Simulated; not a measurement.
# Ce2Co2H2Ge2, r2SCAN: a self-consistent calculation at fixed positions

Program: an electronic-structure code (development build), plane waves with its own PAW datasets. The cell is a crystal's, with a point defect. It was generated, and needn't be a real material.

## Input

Lengths are in Å, energies in eV and positions fractional. Keys for the starting density, mixing and convergence are left out.

```yaml
crystal:
  lattice:
    - [4.047387, 0.000857, -0.001978]
    - [0.000857, 4.067325, 0.019192]
    - [-0.003788, 0.036745, 7.841123]
  atoms:
    - { symbol: Ce, position: [0.297929, 0.294679, 0.685637] }
    - { symbol: Ce, position: [0.728657, 0.658827, 0.349945] }
    - { symbol: Co, position: [0.28, 0.794838, 0.471494] }
    - { symbol: H, position: [0.797776, 0.248112, 0.513512] }
    - { symbol: Ge, position: [0.280154, 0.233113, 0.193556] }
    - { symbol: Ge, position: [0.714048, 0.635498, 0.842991] }
    - { symbol: Co, position: [0.728903, 0.221415, 0.01806] }
    - { symbol: H, position: [0.24521, 0.75408, 0.02523] }
kpoints:
  mp_grid: { grid: [5, 5, 3], shift: [0.0, 0.5, 0.5] }
magnetization:
  spin_polarized: false
scf:
  occupations: { method: fermi_dirac }
  lower_state_search: standard
hamiltonian:
  pseudopotentials: { kind: paw }
  xc: r2scan
total_charge: 2
basis:
  ecutwfc: 500
```

## Result

- Free energy: -32102.6796 eV per cell, -4012.8349 eV per atom (its zero depends on the PAW datasets)
- Energy extrapolated to zero smearing: -32102.5438 eV per cell
- Valence electrons: 86
- k-points at the start of the run: 38
- Spin: not polarised

Electrons near each atom are the smooth valence density's integral over a sphere (radii in Å: Ce 1.40, Co 1.39, H 0.66, Ge 1.40). The spheres may overlap, only waves up to 11 Å⁻¹ are summed, and the values aren't ionic charges.

| Atom | Electrons |
|---|---|
| Ce 1 | 9.32 |
| Ce 2 | 9.61 |
| Co 3 | 17.24 |
| H 4 | 0.66 |
| Ge 5 | 12.81 |
| Ge 6 | 13.00 |
| Co 7 | 16.58 |
| H 8 | 0.45 |

Long-wave Fourier components of the smooth valence density, as its integral over the cell times exp(-iG·r), in electrons:

| h k l | d, Å | Re | Im |
|---|---|---|---|
| 0 0 1 | 7.841 | 1.85 | -5.02 |
| 0 1 0 | 4.067 | -5.36 | -3.89 |
| 1 0 0 | 4.047 | -12.0 | 0.34 |
| 0 0 2 | 3.920 | 9.41 | 5.89 |
| 0 1 1 | 3.624 | -8.55 | -31.7 |
| 1 0 -1 | 3.598 | 9.28 | 26.6 |
| 0 1 -1 | 3.597 | 4.08 | -18.1 |
| 1 0 1 | 3.595 | -9.89 | 25.7 |
| 1 1 0 | 2.869 | 2.69 | -9.36 |
| 1 -1 0 | 2.868 | -0.80 | -9.41 |
| 0 1 2 | 2.836 | -17.0 | -1.73 |
| 1 0 -2 | 2.817 | 13.6 | 6.29 |
| 1 0 2 | 2.815 | -14.3 | 4.35 |
| 0 1 -2 | 2.809 | 33.5 | 12.0 |

This state isn't known to be the ground state.
